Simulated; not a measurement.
# F12Mg2Pd2, PBE: a self-consistent calculation at fixed positions

Program: an electronic-structure code (development build), plane waves with its own PAW datasets. The cell is a slab in vacuum. It was generated, and needn't be a real material.

## Input

Lengths are in Å, energies in eV and positions fractional. Keys for the starting density, mixing and convergence are left out.

```yaml
crystal:
  lattice:
    - [5.219238, 0.0, 0.0]
    - [2.631854, 4.546337, 0.0]
    - [0.0, 0.0, 18.634519]
  atoms:
    - { symbol: F, position: [0.998679, 0.272162, 0.20939] }
    - { symbol: F, position: [0.712636, 0.847176, 0.443448] }
    - { symbol: F, position: [0.65133, 0.879191, 0.205663] }
    - { symbol: F, position: [0.366539, 0.484151, 0.44503] }
    - { symbol: F, position: [0.37079, 0.558989, 0.207984] }
    - { symbol: F, position: [0.091309, 0.153676, 0.442471] }
    - { symbol: F, position: [0.659481, 0.237394, 0.079592] }
    - { symbol: F, position: [0.386655, 0.851034, 0.311464] }
    - { symbol: F, position: [0.990608, 0.626066, 0.078816] }
    - { symbol: F, position: [0.680631, 0.240572, 0.311061] }
    - { symbol: F, position: [0.270042, 0.966563, 0.082865] }
    - { symbol: F, position: [0.006224, 0.563265, 0.311962] }
    - { symbol: Mg, position: [0.31414, 0.265066, 0.144993] }
    - { symbol: Mg, position: [0.043029, 0.870131, 0.37707] }
    - { symbol: Pd, position: [0.968561, 0.969028, 0.026966] }
    - { symbol: Pd, position: [0.662409, 0.574306, 0.257526] }
kpoints:
  mp_grid: { grid: [4, 4, 1], shift: [0.0, 0.0, 0.0] }
magnetization:
  spin_polarized: false
scf:
  occupations: { method: fermi_dirac }
  lower_state_search: "off"
hamiltonian:
  pseudopotentials: { kind: paw }
  xc: pbe
basis:
  ecutwfc: 420
```

## Result

- Free energy: -27484.6235 eV per cell, -1717.7890 eV per atom (its zero depends on the PAW datasets)
- Energy extrapolated to zero smearing: -27484.3038 eV per cell
- Valence electrons: 140
- k-points at the start of the run: 10
- Spin: not polarised

Electrons near each atom are the smooth valence density's integral over a sphere (radii in Å: F 0.96, Mg 1.40, Pd 1.40). The spheres may overlap, only waves up to 11 Å⁻¹ are summed, and the values aren't ionic charges.

| Atom | Electrons |
|---|---|
| F 1 | 6.74 |
| F 2 | 6.43 |
| F 3 | 6.73 |
| F 4 | 6.41 |
| F 5 | 6.76 |
| F 6 | 6.47 |
| F 7 | 6.75 |
| F 8 | 6.79 |
| F 9 | 6.67 |
| F 10 | 6.64 |
| F 11 | 6.72 |
| F 12 | 6.65 |
| Mg 13 | 9.17 |
| Mg 14 | 9.01 |
| Pd 15 | 17.57 |
| Pd 16 | 18.55 |

Long-wave Fourier components of the smooth valence density, as its integral over the cell times exp(-iG·r), in electrons:

| h k l | d, Å | Re | Im |
|---|---|---|---|
| 0 0 1 | 18.634 | 11.7 | -92.2 |
| 0 0 2 | 9.317 | -8.74 | -4.10 |
| 0 0 3 | 6.212 | 9.19 | -17.6 |
| 0 0 4 | 4.659 | 14.6 | -8.46 |
| 0 1 0 | 4.546 | 5.43 | 7.44 |
| 1 1 0 | 4.536 | 12.1 | -0.82 |
| 1 0 0 | 4.517 | 10.3 | 4.78 |
| 0 1 1 | 4.417 | 16.7 | 2.36 |
| 0 1 -1 | 4.417 | 5.65 | -15.7 |
| 1 1 1 | 4.407 | -3.29 | 4.24 |
| 1 1 -1 | 4.407 | 14.7 | 6.97 |
| 1 0 1 | 4.390 | 14.7 | 4.09 |
| 1 0 -1 | 4.390 | 2.93 | -3.38 |
| 0 1 2 | 4.086 | 16.4 | -4.29 |

This state isn't known to be the ground state.
